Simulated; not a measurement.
# Ge4KSi, r2SCAN: a self-consistent calculation at fixed positions

Program: an electronic-structure code (development build), plane waves with its own PAW datasets. The cell is a crystal's, with a point defect. It was generated, and needn't be a real material.

## Input

Lengths are in Å, energies in eV and positions fractional. Keys for the starting density, mixing and convergence are left out.

```yaml
crystal:
  lattice:
    - [0.04857, 4.689292, 0.015509]
    - [4.846998, 0.04857, -0.040534]
    - [2.495829, 2.350548, -5.650799]
  atoms:
    - { symbol: Ge, position: [0.775476, 0.315884, 0.475504] }
    - { symbol: Ge, position: [0.247909, 0.733084, 0.511491] }
    - { symbol: Ge, position: [0.372315, 0.341179, 0.259955] }
    - { symbol: Ge, position: [0.586168, 0.624942, 0.784446] }
    - { symbol: K, position: [0.99243, 0.002439, 0.980702] }
    - { symbol: Si, position: [0.729995, 0.846006, 0.43792] }
kpoints:
  mp_grid: { grid: [4, 4, 3], shift: [0.5, 0.0, 0.5] }
magnetization:
  spin_polarized: false
scf:
  occupations: { method: fermi_dirac }
  lower_state_search: "off"
hamiltonian:
  pseudopotentials: { kind: paw }
  xc: r2scan
basis:
  ecutwfc: 500
```

## Result

- Free energy: -19388.1159 eV per cell, -3231.3526 eV per atom (its zero depends on the PAW datasets)
- Energy extrapolated to zero smearing: -19388.0583 eV per cell
- Valence electrons: 69
- k-points at the start of the run: 24
- Spin: not polarised

Electrons near each atom are the smooth valence density's integral over a sphere (radii in Å: Ge 1.40, K 1.40, Si 1.40). The spheres may overlap, only waves up to 11 Å⁻¹ are summed, and the values aren't ionic charges.

| Atom | Electrons |
|---|---|
| Ge 1 | 13.03 |
| Ge 2 | 13.13 |
| Ge 3 | 12.84 |
| Ge 4 | 13.28 |
| K 5 | 7.95 |
| Si 6 | 4.27 |

Long-wave Fourier components of the smooth valence density, as its integral over the cell times exp(-iG·r), in electrons:

| h k l | d, Å | Re | Im |
|---|---|---|---|
| 0 0 1 | 5.638 | -18.0 | -1.45 |
| 0 1 1 | 4.480 | -9.60 | -1.34 |
| 0 1 0 | 4.425 | -12.4 | 1.18 |
| 1 0 0 | 4.340 | -9.55 | 0.06 |
| 1 0 1 | 4.319 | -7.46 | -0.74 |
| 1 1 1 | 3.405 | 7.76 | 6.46 |
| 1 -1 0 | 3.336 | 6.42 | 0.23 |
| 0 1 2 | 2.994 | 13.6 | 0.60 |
| 0 1 -1 | 2.946 | 24.3 | 0.79 |
| 1 0 -1 | 2.942 | 11.3 | 1.89 |
| 1 1 2 | 2.923 | 25.2 | -1.81 |
| 1 0 2 | 2.923 | 14.0 | 0.09 |
| 1 1 0 | 2.905 | 21.4 | -3.42 |
| 1 -1 -1 | 2.892 | 28.3 | 0.96 |

This state isn't known to be the ground state.
